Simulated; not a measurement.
# COCl3H, a composed functional: a self-consistent calculation at fixed positions

Program: an electronic-structure code (development build), plane waves with its own PAW datasets. The system is an isolated atom, molecule or cluster in a periodic box.

## Input

Lengths are in Å, energies in eV and positions fractional. Keys for the starting density, mixing and convergence are left out.

```yaml
crystal:
  lattice:
    - [11.367182, 0.0, 0.0]
    - [0.0, 11.525588, 0.0]
    - [0.0, 0.0, 11.233384]
  atoms:
    - { symbol: C, position: [0.491065207, 0.492379707, 0.487184494] }
    - { symbol: O, position: [0.546153357, 0.518884186, 0.606417926] }
    - { symbol: Cl, position: [0.599717831, 0.45232061, 0.393582074] }
    - { symbol: Cl, position: [0.388949372, 0.383603707, 0.513200236] }
    - { symbol: Cl, position: [0.425105393, 0.616396293, 0.430010146] }
    - { symbol: H, position: [0.611050628, 0.582253578, 0.577898795] }
kpoints:
  mp_grid: { grid: [1, 1, 1], shift: [0, 0, 0] }
magnetization:
  spin_polarized: false
scf:
  occupations: { method: fixed }
hamiltonian:
  pseudopotentials: { kind: paw }
  xc: { exchange: pbe, correlation: pbe, exx: { coeff: 0.234 } }
basis:
  ecutwfc: 420
```

## Result

- Free energy: -4074.5320 eV per cell, -679.0887 eV per atom (its zero depends on the PAW datasets)
- Valence electrons: 32
- k-points at the start of the run: 1
- Spin: not polarised

Electrons near each atom are the smooth valence density's integral over a sphere (radii in Å: C 1.06, O 0.95, Cl 1.28, H 0.66). The spheres may overlap, only waves up to 11 Å⁻¹ are summed, and the values aren't ionic charges.

| Atom | Electrons |
|---|---|
| C 1 | 4.46 |
| O 2 | 5.78 |
| Cl 3 | 6.48 |
| Cl 4 | 6.39 |
| Cl 5 | 6.41 |
| H 6 | 0.80 |

Long-wave Fourier components of the smooth valence density, as the integral over the cell of the density times exp(-iG·r), in electrons:

| h k l | d, Å | Re | Im |
|---|---|---|---|
| 0 1 0 | 11.526 | -26.8 | -1.05 |
| 1 0 0 | 11.367 | -26.6 | -1.39 |
| 0 0 1 | 11.233 | -27.0 | -2.56 |
| 1 1 0 | 8.093 | 22.3 | -0.03 |
| 1 -1 0 | 8.093 | 22.6 | -0.44 |
| 0 1 1 | 8.044 | 22.8 | 2.84 |
| 0 1 -1 | 8.044 | 22.0 | -0.53 |
| 1 0 1 | 7.990 | 22.6 | 3.84 |
| 1 0 -1 | 7.990 | 22.3 | 0.52 |
| 1 1 1 | 6.566 | -18.9 | -3.73 |
| 1 1 -1 | 6.566 | -17.8 | 1.72 |
| 1 -1 1 | 6.566 | -19.1 | 0.59 |
| 1 -1 -1 | 6.566 | -19.3 | -1.12 |
| 0 2 0 | 5.763 | 15.1 | 1.61 |

This state isn't known to be the ground state.
